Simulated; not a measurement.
# Ce2Pt6Ge3, PBE: a self-consistent calculation at fixed positions

Program: an electronic-structure code (development build), plane waves with its own PAW datasets. The cell is a known structure type with other elements put in, then strained and with its atoms displaced. It was generated, and needn't be a real material.

## Input

Lengths are in Å, energies in eV and positions fractional. Keys for the starting density, mixing and convergence are left out.

```yaml
crystal:
  lattice:
    - [3.885826, 6.822379, -0.016251]
    - [-3.712179, 6.722124, -0.004835]
    - [-0.006121, -0.006527, 4.228927]
  atoms:
    - { symbol: Ce, position: [0.336963, 0.342312, 0.976794] }
    - { symbol: Ce, position: [0.668652, 0.656742, 0.998394] }
    - { symbol: Pt, position: [0.701231, 0.292698, 0.507405] }
    - { symbol: Pt, position: [0.282899, 0.008468, 0.496539] }
    - { symbol: Pt, position: [0.007514, 0.704057, 0.490955] }
    - { symbol: Ge, position: [0.367268, 0.635188, 0.5078] }
    - { symbol: Ge, position: [0.615895, 0.990473, 0.490785] }
    - { symbol: Ge, position: [0.998898, 0.384834, 0.519489] }
    - { symbol: Pt, position: [0.173975, 0.820398, 0.983001] }
    - { symbol: Pt, position: [0.795953, 0.004922, 0.028728] }
    - { symbol: Pt, position: [0.996134, 0.199572, 0.986794] }
kpoints:
  mp_grid: { grid: [3, 3, 4], shift: [0.0, 0.5, 0.0] }
magnetization:
  spin_polarized: false
scf:
  occupations: { method: fermi_dirac }
  lower_state_search: "off"
hamiltonian:
  pseudopotentials: { kind: paw }
  xc: pbe
basis:
  ecutwfc: 420
```

## Result

- Free energy: -101182.0157 eV per cell, -9198.3651 eV per atom (its zero depends on the PAW datasets)
- Energy extrapolated to zero smearing: -101181.7632 eV per cell
- Valence electrons: 174
- k-points at the start of the run: 19
- Spin: not polarised

Electrons near each atom are the smooth valence density's integral over a sphere (radii in Å: Ce 1.40, Pt 1.40, Ge 1.40). The spheres may overlap, only waves up to 11 Å⁻¹ are summed, and the values aren't ionic charges.

| Atom | Electrons |
|---|---|
| Ce 1 | 9.26 |
| Ce 2 | 9.28 |
| Pt 3 | 16.91 |
| Pt 4 | 16.99 |
| Pt 5 | 16.99 |
| Ge 6 | 13.26 |
| Ge 7 | 13.16 |
| Ge 8 | 13.25 |
| Pt 9 | 17.18 |
| Pt 10 | 17.09 |
| Pt 11 | 17.14 |

Long-wave Fourier components of the smooth valence density, as its integral over the cell times exp(-iG·r), in electrons:

| h k l | d, Å | Re | Im |
|---|---|---|---|
| 1 1 0 | 6.771 | 19.5 | 0.70 |
| 1 0 0 | 6.700 | 21.1 | -0.33 |
| 0 1 0 | 6.553 | 19.4 | -0.34 |
| 0 0 1 | 4.229 | -20.1 | 2.11 |
| 2 1 0 | 3.925 | -19.3 | -11.5 |
| 1 2 0 | 3.837 | -21.2 | 9.62 |
| 1 -1 0 | 3.798 | -22.6 | 7.74 |
| 1 1 -1 | 3.592 | 10.5 | -0.93 |
| 1 0 -1 | 3.583 | 10.2 | 1.77 |
| 1 1 1 | 3.582 | 18.5 | 1.95 |
| 1 0 1 | 3.570 | 18.0 | 3.97 |
| 0 1 1 | 3.555 | 15.8 | -5.82 |
| 0 1 -1 | 3.551 | 11.6 | 2.17 |
| 2 2 0 | 3.385 | -8.89 | 1.87 |

This state isn't known to be the ground state.
